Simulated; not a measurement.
# Cl3AlB4, PBE: a self-consistent calculation at fixed positions

Program: an electronic-structure code (development build), plane waves with its own PAW datasets. The cell is a known structure type with other elements put in, then strained and with its atoms displaced. It was generated, and needn't be a real material.

## Input

Lengths are in Å, energies in eV and positions fractional. Keys for the starting density, mixing and convergence are left out.

```yaml
crystal:
  lattice:
    - [3.517874, 0.072002, -0.089641]
    - [0.072543, 3.454825, -0.004072]
    - [-0.244269, -0.011014, 9.734786]
  atoms:
    - { symbol: Cl, position: [0.489079, 0.996575, 0.998378] }
    - { symbol: Cl, position: [0.99763, 0.001237, 0.300202] }
    - { symbol: Cl, position: [0.005987, 0.007307, 0.695941] }
    - { symbol: Al, position: [0.497907, 0.503064, 0.499295] }
    - { symbol: B, position: [0.009538, 0.49802, 0.108242] }
    - { symbol: B, position: [0.005581, 0.502976, 0.891368] }
    - { symbol: B, position: [0.484402, 0.490651, 0.218395] }
    - { symbol: B, position: [0.503076, 0.499168, 0.773466] }
kpoints:
  mp_grid: { grid: [5, 5, 2], shift: [0.5, 0.0, 0.0] }
magnetization:
  spin_polarized: false
scf:
  occupations: { method: fermi_dirac }
  lower_state_search: "off"
hamiltonian:
  pseudopotentials: { kind: paw }
  xc: pbe
basis:
  ecutwfc: 420
```

## Result

- Free energy: -4389.0644 eV per cell, -548.6331 eV per atom (its zero depends on the PAW datasets)
- Energy extrapolated to zero smearing: -4388.9989 eV per cell
- Valence electrons: 36
- k-points at the start of the run: 26
- Spin: not polarised

Electrons near each atom are the smooth valence density's integral over a sphere (radii in Å: Cl 1.28, Al 1.40, B 1.15). The spheres may overlap, only waves up to 11 Å⁻¹ are summed, and the values aren't ionic charges.

| Atom | Electrons |
|---|---|
| Cl 1 | 6.15 |
| Cl 2 | 6.17 |
| Cl 3 | 6.17 |
| Al 4 | 1.62 |
| B 5 | 2.36 |
| B 6 | 2.31 |
| B 7 | 2.29 |
| B 8 | 2.26 |

Long-wave Fourier components of the smooth valence density, as its integral over the cell times exp(-iG·r), in electrons:

| h k l | d, Å | Re | Im |
|---|---|---|---|
| 0 0 1 | 9.725 | 5.06 | 0.03 |
| 0 0 2 | 4.863 | -4.76 | -0.29 |
| 1 0 0 | 3.512 | 3.42 | -0.66 |
| 0 1 0 | 3.453 | 5.22 | -0.19 |
| 1 0 -1 | 3.358 | -4.13 | -0.28 |
| 0 1 -1 | 3.254 | -0.88 | 0.13 |
| 0 1 1 | 3.253 | -0.81 | 0.12 |
| 1 0 1 | 3.251 | -4.06 | -0.45 |
| 0 0 3 | 3.242 | 7.10 | 0.23 |
| 1 0 -2 | 2.918 | -6.16 | -0.02 |
| 0 1 -2 | 2.816 | -0.32 | 0.18 |
| 0 1 2 | 2.814 | -0.59 | 0.33 |
| 1 0 2 | 2.781 | -6.13 | -0.18 |
| 1 1 0 | 2.515 | 2.70 | -0.23 |

This state isn't known to be the ground state.
